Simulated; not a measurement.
# CuSiC4N4, PBEsol +U: a self-consistent calculation at fixed positions

Program: an electronic-structure code (development build), plane waves with its own PAW datasets. The cell is a known structure type with other elements put in, at an estimated volume. It was generated, and needn't be a real material.

## Input

Lengths are in Å, energies in eV and positions fractional. Keys for the starting density, mixing and convergence are left out.

```yaml
crystal:
  lattice:
    - [5.63429722, 0.0, 0.0]
    - [0.0, 5.63429722, 0.0]
    - [0.0, 0.0, 5.63429722]
  atoms:
    - { symbol: Cu, position: [0.5, 0.5, 0.5] }
    - { symbol: Si, position: [0.0, 0.0, 0.0] }
    - { symbol: C, position: [0.83125, 0.16875, 0.16875] }
    - { symbol: C, position: [0.16875, 0.16875, 0.83125] }
    - { symbol: C, position: [0.16875, 0.83125, 0.16875] }
    - { symbol: C, position: [0.83125, 0.83125, 0.83125] }
    - { symbol: "N", position: [0.7101, 0.2899, 0.2899] }
    - { symbol: "N", position: [0.2899, 0.2899, 0.7101] }
    - { symbol: "N", position: [0.2899, 0.7101, 0.2899] }
    - { symbol: "N", position: [0.7101, 0.7101, 0.7101] }
kpoints:
  mp_grid: { grid: [3, 3, 3], shift: [0.0, 0.0, 0.0] }
magnetization:
  spin_polarized: true
scf:
  occupations: { method: fermi_dirac }
hamiltonian:
  pseudopotentials: { kind: paw }
  xc: pbesol
  hubbard:
    projectors: all-electron-ortho-atomic
    sites:
      - { species: Cu, l: d, u_eff: 6.86 }
      - { species: "N", l: p, u_eff: 0.0 }
    v: [{ species: [Cu, "N"], l: [d, p], v: 1.31, r_cut: 2.46 }]
basis:
  ecutwfc: 420
```

## Result

- Free energy: -9702.4576 eV per cell, -970.2458 eV per atom (its zero depends on the PAW datasets)
- Energy extrapolated to zero smearing: -9702.3389 eV per cell
- Valence electrons: 59
- k-points at the start of the run: 4
- Spin: collinear, with every site's spin moment under 0.01 μB

Electrons near each atom are the smooth valence density's integral over a sphere (radii in Å: Cu 1.40, Si 1.40, C 1.06, N 1.02). The spheres may overlap, only waves up to 11 Å⁻¹ are summed, and the values aren't ionic charges.

| Atom | Electrons |
|---|---|
| Cu 1 | 18.69 |
| Si 2 | 6.17 |
| C 3 | 4.83 |
| C 4 | 4.83 |
| C 5 | 4.83 |
| C 6 | 4.83 |
| N 7 | 5.19 |
| N 8 | 5.19 |
| N 9 | 5.19 |
| N 10 | 5.19 |

Long-wave Fourier components of the smooth valence density, as its integral over the cell times exp(-iG·r), in electrons:

| h k l | d, Å | Re | Im |
|---|---|---|---|
| 0 0 1 | 5.634 | -12.6 | 0.00 |
| 0 1 0 | 5.634 | -12.6 | 0.00 |
| 1 0 0 | 5.634 | -12.6 | 0.00 |
| 0 1 1 | 3.984 | 21.8 | 0.00 |
| 0 1 -1 | 3.984 | 21.8 | 0.00 |
| 1 0 1 | 3.984 | 21.8 | 0.00 |
| 1 0 -1 | 3.984 | 21.8 | 0.00 |
| 1 1 0 | 3.984 | 21.8 | 0.00 |
| 1 -1 0 | 3.984 | 21.8 | 0.00 |
| 1 1 1 | 3.253 | -12.7 | -19.4 |
| 1 1 -1 | 3.253 | -12.7 | 19.4 |
| 1 -1 1 | 3.253 | -12.7 | 19.4 |
| 1 -1 -1 | 3.253 | -12.7 | -19.4 |
| 0 0 2 | 2.817 | -0.23 | 0.00 |

This state isn't known to be the ground state.
